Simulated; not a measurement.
# Ti2O4, r2SCAN +U: a self-consistent calculation at fixed positions

Program: an electronic-structure code (development build), plane waves with its own PAW datasets. The cell matches entry 1530151 of the Crystallography Open Database, at 1.000 times its volume per atom.

## Input

Lengths are in Å, energies in eV and positions fractional. Keys for the starting density, mixing and convergence are left out.

```yaml
crystal:
  lattice:
    - [-1.89, 1.89, 4.755]
    - [1.89, -1.89, 4.755]
    - [1.89, 1.89, -4.755]
  atoms:
    - { symbol: Ti, position: [0.0, 0.0, 0.0], spin: 1.0 }
    - { symbol: Ti, position: [0.75, 0.25, 0.5], spin: 1.0 }
    - { symbol: O, position: [0.1775, 0.1775, 0.0] }
    - { symbol: O, position: [0.9275, 0.4275, 0.5] }
    - { symbol: O, position: [0.5725, 0.0725, 0.5] }
    - { symbol: O, position: [0.8225, 0.8225, 0.0] }
kpoints:
  mp_grid: { grid: [5, 5, 7], shift: [0.5, 0.5, 0.0] }
magnetization:
  spin_polarized: true
scf:
  occupations: { method: fermi_dirac }
hamiltonian:
  pseudopotentials: { kind: paw }
  xc: r2scan
  hubbard:
    projectors: all-electron-ortho-atomic
    sites:
      - { species: Ti, l: d, u_eff: 4.23 }
      - { species: O, l: p, u_eff: 6.03 }
basis:
  ecutwfc: 500
```

## Result

- Free energy: -7271.5169 eV per cell, -1211.9195 eV per atom (its zero depends on the PAW datasets)
- Energy extrapolated to zero smearing: -7271.5169 eV per cell
- Valence electrons: 48
- k-points at the start of the run: 54
- Spin: collinear, with every site's spin moment under 0.01 μB

Electrons near each atom are the smooth valence density's integral over a sphere (radii in Å: Ti 1.40, O 0.95). The spheres may overlap, only waves up to 11 Å⁻¹ are summed, and the values aren't ionic charges.

| Atom | Electrons |
|---|---|
| Ti 1 | 12.79 |
| Ti 2 | 12.79 |
| O 3 | 6.06 |
| O 4 | 6.06 |
| O 5 | 6.06 |
| O 6 | 6.06 |

Long-wave Fourier components of the smooth valence density, as its integral over the cell times exp(-iG·r), in electrons:

| h k l | d, Å | Re | Im |
|---|---|---|---|
| 1 0 -1 | 3.513 | 12.2 | -12.2 |
| 0 1 0 | 3.513 | 12.2 | -12.2 |
| 0 1 -1 | 3.513 | 12.2 | 12.2 |
| 1 0 0 | 3.513 | 12.2 | 12.2 |
| 2 1 -2 | 2.429 | -1.95 | -1.95 |
| 1 2 -2 | 2.429 | -1.95 | 1.95 |
| 1 2 -1 | 2.429 | -1.95 | -1.95 |
| 2 1 -1 | 2.429 | -1.95 | 1.95 |
| 2 2 -2 | 2.377 | 7.47 | 0.00 |
| 2 0 -1 | 2.330 | 2.01 | 0.00 |
| 0 2 -1 | 2.330 | 2.01 | 0.00 |
| 1 1 0 | 2.330 | 2.01 | 0.00 |
| 1 1 -2 | 2.330 | 2.01 | 0.00 |
| 1 -1 1 | 1.890 | 20.6 | 0.00 |

This state isn't known to be the ground state.
